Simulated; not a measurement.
# N8HfRb3, a composed functional: a self-consistent calculation at fixed positions

Program: an electronic-structure code (development build), plane waves with its own PAW datasets. The cell is disordered. It was generated, and needn't be a real material.

## Input

Lengths are in Å, energies in eV and positions fractional. Keys for the starting density, mixing and convergence are left out.

```yaml
crystal:
  lattice:
    - [6.255602, 0.769833, 0.428206]
    - [-0.157859, 5.798901, 0.191546]
    - [-0.565524, -1.174321, 5.964626]
  atoms:
    - { symbol: "N", position: [0.378352, 0.618651, 0.348926] }
    - { symbol: "N", position: [0.226355, 0.425417, 0.508392] }
    - { symbol: "N", position: [0.766207, 0.870117, 0.928452] }
    - { symbol: "N", position: [0.566858, 0.135063, 0.152306] }
    - { symbol: Hf, position: [0.989571, 0.195253, 0.0495] }
    - { symbol: Rb, position: [0.947029, 0.744114, 0.326076] }
    - { symbol: "N", position: [0.973435, 0.553936, 0.880269] }
    - { symbol: "N", position: [0.937754, 0.405866, 0.594219] }
    - { symbol: "N", position: [0.306701, 0.063624, 0.301336] }
    - { symbol: "N", position: [0.6653, 0.625987, 0.609415] }
    - { symbol: Rb, position: [0.587226, 0.175953, 0.652511] }
    - { symbol: Rb, position: [0.359082, 0.740917, 0.923042] }
kpoints:
  mp_grid: { grid: [3, 3, 3], shift: [0.5, 0.0, 0.5] }
magnetization:
  spin_polarized: false
scf:
  occupations: { method: fermi_dirac, width: 0.0177 }
  lower_state_search: "off"
hamiltonian:
  pseudopotentials: { kind: paw }
  xc: { exchange: pbe, correlation: lda }
basis:
  ecutwfc: 420
```

## Result

- Free energy: -28834.4876 eV per cell, -2402.8740 eV per atom (its zero depends on the PAW datasets)
- Energy extrapolated to zero smearing: -28834.4828 eV per cell
- Valence electrons: 93
- k-points at the start of the run: 14
- Spin: not polarised

Electrons near each atom are the smooth valence density's integral over a sphere (radii in Å: N 1.02, Hf 1.40, Rb 1.40). The spheres may overlap, only waves up to 11 Å⁻¹ are summed, and the values aren't ionic charges.

| Atom | Electrons |
|---|---|
| N 1 | 4.28 |
| N 2 | 4.33 |
| N 3 | 4.40 |
| N 4 | 4.31 |
| Hf 5 | 23.56 |
| Rb 6 | 7.57 |
| N 7 | 4.47 |
| N 8 | 4.38 |
| N 9 | 4.34 |
| N 10 | 4.29 |
| Rb 11 | 7.56 |
| Rb 12 | 7.56 |

Long-wave Fourier components of the smooth valence density, as its integral over the cell times exp(-iG·r), in electrons:

| h k l | d, Å | Re | Im |
|---|---|---|---|
| 1 0 0 | 6.284 | 17.3 | 3.03 |
| 0 0 1 | 6.026 | 14.8 | -5.22 |
| 0 1 0 | 5.708 | 1.86 | -12.0 |
| 0 1 -1 | 4.504 | 19.2 | -1.82 |
| 1 1 0 | 4.430 | -1.01 | -10.0 |
| 1 0 -1 | 4.426 | 26.3 | 9.33 |
| 1 0 1 | 4.277 | 9.81 | -3.84 |
| 1 -1 0 | 4.047 | -4.13 | 17.3 |
| 0 1 1 | 3.859 | 11.0 | -18.7 |
| 1 1 -1 | 3.841 | 10.9 | -13.1 |
| 1 -1 1 | 3.503 | 0.77 | 13.2 |
| 1 1 1 | 3.347 | 7.25 | -18.8 |
| 1 -1 -1 | 3.232 | 0.35 | 24.3 |
| 2 0 0 | 3.142 | 19.4 | 8.71 |

This state isn't known to be the ground state.
